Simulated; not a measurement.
# MnAl15P16, PBE +U: a self-consistent calculation at fixed positions

Program: an electronic-structure code (development build), plane waves with its own PAW datasets. The cell is a crystal's, with a point defect. It was generated, and needn't be a real material.

## Input

Lengths are in Å, energies in eV and positions fractional. Keys for the starting density, mixing and convergence are left out.

```yaml
crystal:
  lattice:
    - [-5.42643524, 5.42643524, 5.42643524]
    - [5.42643524, -5.42643524, 5.42643524]
    - [5.42643524, 5.42643524, -5.42643524]
  atoms:
    - { symbol: Mn, position: [0.0, 0.0, 0.0], spin: 3.0 }
    - { symbol: Al, position: [0.0, 0.25, 0.75] }
    - { symbol: Al, position: [0.0, 0.5, 0.5] }
    - { symbol: Al, position: [0.0, 0.75, 0.25] }
    - { symbol: Al, position: [0.25, 0.0, 0.75] }
    - { symbol: Al, position: [0.25, 0.25, 0.5] }
    - { symbol: Al, position: [0.25, 0.5, 0.25] }
    - { symbol: Al, position: [0.25, 0.75, 0.0] }
    - { symbol: Al, position: [0.5, 0.0, 0.5] }
    - { symbol: Al, position: [0.5, 0.25, 0.25] }
    - { symbol: Al, position: [0.5, 0.5, 0.0] }
    - { symbol: Al, position: [0.5, 0.75, 0.75] }
    - { symbol: Al, position: [0.75, 0.0, 0.25] }
    - { symbol: Al, position: [0.75, 0.25, 0.0] }
    - { symbol: Al, position: [0.75, 0.5, 0.75] }
    - { symbol: Al, position: [0.75, 0.75, 0.5] }
    - { symbol: P, position: [0.253649025, 0.253649025, 0.253649025] }
    - { symbol: P, position: [0.25, 0.5, 0.0] }
    - { symbol: P, position: [0.25, 0.75, 0.75] }
    - { symbol: P, position: [0.25, 0.0, 0.5] }
    - { symbol: P, position: [0.5, 0.25, 0.0] }
    - { symbol: P, position: [0.5, 0.5, 0.75] }
    - { symbol: P, position: [0.5, 0.75, 0.5] }
    - { symbol: P, position: [0.5, 0.0, 0.25] }
    - { symbol: P, position: [0.75, 0.25, 0.75] }
    - { symbol: P, position: [0.75, 0.5, 0.5] }
    - { symbol: P, position: [0.75, 0.75, 0.25] }
    - { symbol: P, position: [0.746350975, 0.0, 0.0] }
    - { symbol: P, position: [0.0, 0.25, 0.5] }
    - { symbol: P, position: [0.0, 0.5, 0.25] }
    - { symbol: P, position: [0.0, 0.746350975, 0.0] }
    - { symbol: P, position: [0.0, 0.0, 0.746350975] }
kpoints:
  mp_grid: { grid: [3, 3, 3], shift: [0.5, 0.5, 0.5] }
magnetization:
  spin_polarized: true
scf:
  occupations: { method: fermi_dirac }
hamiltonian:
  pseudopotentials: { kind: paw }
  xc: pbe
  hubbard:
    projectors: all-electron-ortho-atomic
    sites: [{ species: Mn, l: d, u_eff: 2.11 }]
basis:
  ecutwfc: 420
total_charge: 1
```

## Result

- Free energy: -24074.7760 eV per cell, -752.3367 eV per atom (its zero depends on the PAW datasets)
- Energy extrapolated to zero smearing: -24074.6765 eV per cell
- Valence electrons: 139
- k-points at the start of the run: 4
- Spin: collinear
- Total spin moment of the cell: about 3.2 μB

Electrons near each atom are the smooth valence density's integral over a sphere (radii in Å: Mn 1.40, Al 1.40, P 1.39). The spheres may overlap, only waves up to 11 Å⁻¹ are summed, and the values aren't ionic charges. The spin moments are the program's own, from other spheres that don't overlap.

| Atom | Electrons | Spin moment, μB |
|---|---|---|
| Mn 1 | 14.29 | 3.69 |
| Al 2 | 2.36 | 0.00 |
| Al 3 | 2.36 | 0.00 |
| Al 4 | 2.36 | 0.00 |
| Al 5 | 2.36 | 0.00 |
| Al 6 | 2.36 | 0.00 |
| Al 7 | 2.36 | 0.00 |
| Al 8 | 2.36 | 0.00 |
| Al 9 | 2.36 | 0.00 |
| Al 10 | 2.36 | 0.00 |
| Al 11 | 2.36 | 0.00 |
| Al 12 | 2.36 | 0.00 |
| Al 13 | 2.36 | 0.00 |
| Al 14 | 2.36 | 0.00 |
| Al 15 | 2.36 | 0.00 |
| Al 16 | 2.36 | 0.00 |
| P 17 | 4.75 | -0.10 |
| P 18 | 4.78 | -0.02 |
| P 19 | 4.78 | -0.02 |
| P 20 | 4.78 | -0.02 |
| P 21 | 4.78 | -0.02 |
| P 22 | 4.78 | -0.02 |
| P 23 | 4.78 | -0.02 |
| P 24 | 4.78 | -0.02 |
| P 25 | 4.78 | -0.02 |
| P 26 | 4.78 | -0.02 |
| P 27 | 4.78 | -0.02 |
| P 28 | 4.75 | -0.10 |
| P 29 | 4.78 | -0.02 |
| P 30 | 4.78 | -0.02 |
| P 31 | 4.75 | -0.10 |
| P 32 | 4.75 | -0.10 |

Eigenvalues of the Hubbard occupation matrices (spin up; spin down):

- Mn 1 3d: 0.92 0.92 0.92 0.99 0.99; 0.04 0.04 0.19 0.19 0.19

Long-wave Fourier components of the smooth valence density, as its integral over the cell times exp(-iG·r), in electrons:

| h k l | d, Å | Re | Im |
|---|---|---|---|
| 0 0 1 | 7.674 | 11.4 | 0.00 |
| 0 1 0 | 7.674 | 11.4 | 0.00 |
| 0 1 -1 | 7.674 | 11.4 | 0.00 |
| 1 0 0 | 7.674 | 11.4 | 0.00 |
| 1 0 -1 | 7.674 | 11.4 | 0.00 |
| 1 -1 0 | 7.674 | 11.4 | 0.00 |
| 1 1 -1 | 5.426 | 11.0 | 0.00 |
| 1 -1 1 | 5.426 | 11.0 | 0.00 |
| 1 -1 -1 | 5.426 | 11.0 | 0.00 |
| 0 1 1 | 4.431 | 10.8 | 0.10 |
| 0 1 -2 | 4.431 | 10.8 | 0.10 |
| 1 0 1 | 4.431 | 10.8 | 0.10 |
| 1 0 -2 | 4.431 | 10.8 | 0.10 |
| 1 -2 0 | 4.431 | 10.8 | 0.10 |

This state isn't known to be the ground state.
